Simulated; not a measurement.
# KH, r2SCAN: a self-consistent calculation at fixed positions

Program: an electronic-structure code (development build), plane waves with its own PAW datasets. The cell is strained, with displaced atoms. It was generated, and needn't be a real material.

## Input

Lengths are in Å, energies in eV and positions fractional. Keys for the starting density, mixing and convergence are left out.

```yaml
crystal:
  lattice:
    - [0.015182, 2.883772, 2.895036]
    - [2.903212, 0.007373, 2.902845]
    - [2.911234, 2.899602, -0.000648]
  atoms:
    - { symbol: K, position: [0.131713, 0.980362, 0.018442] }
    - { symbol: H, position: [0.430366, 0.579097, 0.482228] }
kpoints:
  mp_grid: { grid: [5, 5, 5], shift: [0.0, 0.0, 0.5] }
magnetization:
  spin_polarized: false
scf:
  occupations: { method: fermi_dirac }
  lower_state_search: "off"
hamiltonian:
  pseudopotentials: { kind: paw }
  xc: r2scan
basis:
  ecutwfc: 500
```

## Result

- Free energy: -1558.7362 eV per cell, -779.3681 eV per atom (its zero depends on the PAW datasets)
- Energy extrapolated to zero smearing: -1558.7362 eV per cell
- Valence electrons: 10
- k-points at the start of the run: 63
- Spin: not polarised

Electrons near each atom are the smooth valence density's integral over a sphere (radii in Å: K 1.40, H 0.66). The spheres may overlap, only waves up to 11 Å⁻¹ are summed, and the values aren't ionic charges.

| Atom | Electrons |
|---|---|
| K 1 | 7.86 |
| H 2 | 0.63 |

Long-wave Fourier components of the smooth valence density, as its integral over the cell times exp(-iG·r), in electrons:

| h k l | d, Å | Re | Im |
|---|---|---|---|
| 0 0 1 | 3.353 | 4.55 | -0.72 |
| 1 1 1 | 3.352 | 2.84 | -4.08 |
| 0 1 0 | 3.341 | 4.64 | 1.11 |
| 1 0 0 | 3.329 | 2.89 | -4.45 |
| 0 1 1 | 2.900 | 5.69 | -0.28 |
| 1 1 0 | 2.899 | 4.58 | -3.23 |
| 1 0 1 | 2.888 | 3.64 | -3.54 |
| 1 1 2 | 2.054 | 2.32 | -2.42 |
| 1 2 1 | 2.053 | 2.80 | -2.19 |
| 0 1 -1 | 2.049 | 3.40 | 0.45 |
| 1 0 -1 | 2.048 | 2.77 | -1.86 |
| 2 1 1 | 2.043 | 0.20 | -2.84 |
| 1 -1 0 | 2.038 | 2.07 | -2.11 |
| 1 2 2 | 1.752 | 1.21 | -1.48 |

This state isn't known to be the ground state.
